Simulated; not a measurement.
# Sc5RhTe2, PBE: a self-consistent calculation at fixed positions

Program: an electronic-structure code (development build), plane waves with its own PAW datasets. The cell is a crystal's, with a point defect. It was generated, and needn't be a real material.

## Input

Lengths are in Å, energies in eV and positions fractional. Keys for the starting density, mixing and convergence are left out.

```yaml
crystal:
  lattice:
    - [3.776685, 6.409412, -0.154048]
    - [-4.001506, 6.539213, -0.02905]
    - [-0.062157, -0.052567, 3.95261]
  atoms:
    - { symbol: Sc, position: [0.238231, 0.767744, 0.984136] }
    - { symbol: Sc, position: [0.761987, 0.995537, 0.985467] }
    - { symbol: Sc, position: [0.999275, 0.254694, 0.988621] }
    - { symbol: Sc, position: [0.612015, 0.369596, 0.454575] }
    - { symbol: Sc, position: [0.38646, 0.99639, 0.500491] }
    - { symbol: Rh, position: [0.000553, 0.005142, 0.519308] }
    - { symbol: Te, position: [0.330837, 0.322197, 0.991] }
    - { symbol: Te, position: [0.666466, 0.66664, 0.997307] }
kpoints:
  mp_grid: { grid: [3, 3, 5], shift: [0.0, 0.0, 0.5] }
magnetization:
  spin_polarized: false
scf:
  occupations: { method: fermi_dirac }
  lower_state_search: "off"
hamiltonian:
  pseudopotentials: { kind: paw }
  xc: pbe
basis:
  ecutwfc: 420
```

## Result

- Free energy: -31047.5200 eV per cell, -3880.9400 eV per atom (its zero depends on the PAW datasets)
- Energy extrapolated to zero smearing: -31047.3876 eV per cell
- Valence electrons: 104
- k-points at the start of the run: 23
- Spin: not polarised

Electrons near each atom are the smooth valence density's integral over a sphere (radii in Å: Sc 1.40, Rh 1.40, Te 1.40). The spheres may overlap, only waves up to 11 Å⁻¹ are summed, and the values aren't ionic charges.

| Atom | Electrons |
|---|---|
| Sc 1 | 9.57 |
| Sc 2 | 9.60 |
| Sc 3 | 9.61 |
| Sc 4 | 9.48 |
| Sc 5 | 9.50 |
| Rh 6 | 16.36 |
| Te 7 | 14.28 |
| Te 8 | 14.23 |

Long-wave Fourier components of the smooth valence density, as its integral over the cell times exp(-iG·r), in electrons:

| h k l | d, Å | Re | Im |
|---|---|---|---|
| 0 1 0 | 6.767 | 15.7 | -7.57 |
| 1 0 0 | 6.563 | -1.94 | -0.18 |
| 1 1 0 | 6.470 | 12.5 | -6.86 |
| 0 0 1 | 3.950 | 17.9 | 2.29 |
| 1 -1 0 | 3.886 | 23.0 | 1.05 |
| 1 2 0 | 3.828 | 19.1 | 4.89 |
| 2 1 0 | 3.717 | 21.9 | -1.74 |
| 1 0 -1 | 3.449 | -5.53 | -2.95 |
| 0 1 1 | 3.432 | -17.7 | 7.99 |
| 1 1 -1 | 3.414 | -17.1 | 3.63 |
| 0 1 -1 | 3.391 | -15.1 | 1.55 |
| 0 2 0 | 3.383 | -0.21 | 7.80 |
| 1 1 1 | 3.330 | -17.0 | 3.09 |
| 1 0 1 | 3.323 | -2.05 | 3.37 |

This state isn't known to be the ground state.
